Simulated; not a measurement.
# Cs2Cr2Br6, PBE: a self-consistent calculation at fixed positions

Program: an electronic-structure code (development build), plane waves with its own PAW datasets. The cell is a known structure type with other elements put in, at an estimated volume. It was generated, and needn't be a real material.

## Input

Lengths are in Å, energies in eV and positions fractional. Keys for the starting density, mixing and convergence are left out.

```yaml
crystal:
  lattice:
    - [3.719385, 6.442164, 0.0]
    - [-3.719385, 6.442164, 0.0]
    - [0.0, 0.0, 6.380776]
  atoms:
    - { symbol: Cs, position: [0.3333, 0.3334, 0.75] }
    - { symbol: Cs, position: [0.6666, 0.6667, 0.25] }
    - { symbol: Cr, position: [0.0, 0.0, 0.0014] }
    - { symbol: Cr, position: [0.0, 0.0, 0.5014] }
    - { symbol: Br, position: [0.1572, 0.6856, 0.2772] }
    - { symbol: Br, position: [0.3144, 0.8428, 0.7772] }
    - { symbol: Br, position: [0.1572, 0.1572, 0.2772] }
    - { symbol: Br, position: [0.8428, 0.3144, 0.7772] }
    - { symbol: Br, position: [0.6856, 0.1572, 0.2772] }
    - { symbol: Br, position: [0.8428, 0.8428, 0.7772] }
kpoints:
  mp_grid: { grid: [3, 3, 3], shift: [0.0, 0.0, 0.5] }
magnetization:
  spin_polarized: false
scf:
  occupations: { method: fermi_dirac }
  lower_state_search: "off"
hamiltonian:
  pseudopotentials: { kind: paw }
  xc: pbe
basis:
  ecutwfc: 420
```

## Result

- Free energy: -34804.3951 eV per cell, -3480.4395 eV per atom (its zero depends on the PAW datasets)
- Energy extrapolated to zero smearing: -34804.1417 eV per cell
- Valence electrons: 88
- k-points at the start of the run: 10
- Spin: not polarised

Electrons near each atom are the smooth valence density's integral over a sphere (radii in Å: Cs 1.40, Cr 1.40, Br 1.40). The spheres may overlap, only waves up to 11 Å⁻¹ are summed, and the values aren't ionic charges.

| Atom | Electrons |
|---|---|
| Cs 1 | 6.68 |
| Cs 2 | 6.68 |
| Cr 3 | 13.22 |
| Cr 4 | 13.22 |
| Br 5 | 6.13 |
| Br 6 | 6.13 |
| Br 7 | 6.13 |
| Br 8 | 6.13 |
| Br 9 | 6.13 |
| Br 10 | 6.13 |

Long-wave Fourier components of the smooth valence density, as the integral over the cell of the density times exp(-iG·r), in electrons:

| h k l | d, Å | Re | Im |
|---|---|---|---|
| 1 1 0 | 6.442 | 26.7 | 0.00 |
| 0 1 0 | 6.442 | 26.6 | 0.00 |
| 1 0 0 | 6.442 | 26.6 | 0.00 |
| 1 1 1 | 4.533 | -2.14 | -1.24 |
| 1 1 -1 | 4.533 | 2.14 | -1.24 |
| 0 1 1 | 4.533 | 2.14 | 1.24 |
| 0 1 -1 | 4.533 | -2.14 | 1.25 |
| 1 0 1 | 4.533 | 2.14 | 1.25 |
| 1 0 -1 | 4.533 | -2.14 | 1.24 |
| 1 2 0 | 3.719 | 21.8 | 0.00 |
| 2 1 0 | 3.719 | 21.8 | 0.00 |
| 1 -1 0 | 3.719 | 21.8 | 0.01 |
| 2 2 0 | 3.221 | 6.58 | 0.00 |
| 0 2 0 | 3.221 | 6.59 | 0.00 |

This state isn't known to be the ground state. Spin polarisation was switched off, and a magnetic state may lie much lower.
